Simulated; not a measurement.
# Si2Fe2Ho, a composed functional: a self-consistent calculation at fixed positions

Program: an electronic-structure code (development build), plane waves with its own PAW datasets. The cell is a known structure type with other elements put in, then strained and with its atoms displaced. It was generated, and needn't be a real material.

## Input

Lengths are in Å, energies in eV and positions fractional. Keys for the starting density, mixing and convergence are left out.

```yaml
crystal:
  lattice:
    - [-0.024627, 3.880069, -0.024359]
    - [3.922494, -0.024627, 0.007641]
    - [1.938725, 1.960268, -5.203714]
  atoms:
    - { symbol: Si, position: [0.391183, 0.314073, 0.200905] }
    - { symbol: Si, position: [0.642285, 0.680872, 0.723702] }
    - { symbol: Fe, position: [0.727092, 0.226513, 0.510491] }
    - { symbol: Fe, position: [0.22634, 0.777154, 0.512554] }
    - { symbol: Ho, position: [0.052934, 0.03631, 0.982585] }
kpoints:
  mp_grid: { grid: [5, 5, 4], shift: [0.5, 0.5, 0.5] }
magnetization:
  spin_polarized: false
scf:
  occupations: { method: gaussian, width: 0.025 }
  lower_state_search: "off"
hamiltonian:
  pseudopotentials: { kind: paw }
  xc:
    exchange: { pbe: { weight: 1.0, kappa: 0.889, mu: 0.2335 } }
    correlation: { pbe: { weight: 1.0, beta: 0.0775 } }
basis:
  ecutwfc: 420
```

## Result

- Free energy: -21576.4045 eV per cell, -4315.2809 eV per atom (its zero depends on the PAW datasets)
- Energy extrapolated to zero smearing: -21576.3985 eV per cell
- Valence electrons: 61
- k-points at the start of the run: 50
- Spin: not polarised

Electrons near each atom are the smooth valence density's integral over a sphere (radii in Å: Si 1.40, Fe 1.40, Ho 1.40). The spheres may overlap, only waves up to 11 Å⁻¹ are summed, and the values aren't ionic charges.

| Atom | Electrons |
|---|---|
| Si 1 | 3.64 |
| Si 2 | 4.18 |
| Fe 3 | 15.98 |
| Fe 4 | 16.07 |
| Ho 5 | 19.05 |

Long-wave Fourier components of the smooth valence density, as its integral over the cell times exp(-iG·r), in electrons:

| h k l | d, Å | Re | Im |
|---|---|---|---|
| 0 0 1 | 5.195 | -10.4 | 4.10 |
| 0 1 0 | 3.674 | 17.7 | -3.55 |
| 0 1 1 | 3.665 | 7.85 | -2.34 |
| 1 0 1 | 3.650 | 12.4 | -3.77 |
| 1 0 0 | 3.620 | 12.1 | -4.74 |
| 1 -1 0 | 2.776 | -6.99 | -4.94 |
| 1 1 1 | 2.741 | -8.53 | -6.68 |
| 0 1 -1 | 2.601 | 9.42 | -4.54 |
| 1 0 2 | 2.600 | 12.6 | -1.12 |
| 0 0 2 | 2.598 | 31.3 | -1.09 |
| 0 1 2 | 2.591 | 16.0 | -0.55 |
| 1 0 -1 | 2.568 | 11.5 | -5.51 |
| 1 -1 1 | 2.460 | 31.0 | 1.70 |
| 1 -1 -1 | 2.437 | 30.7 | 1.92 |

This state isn't known to be the ground state.
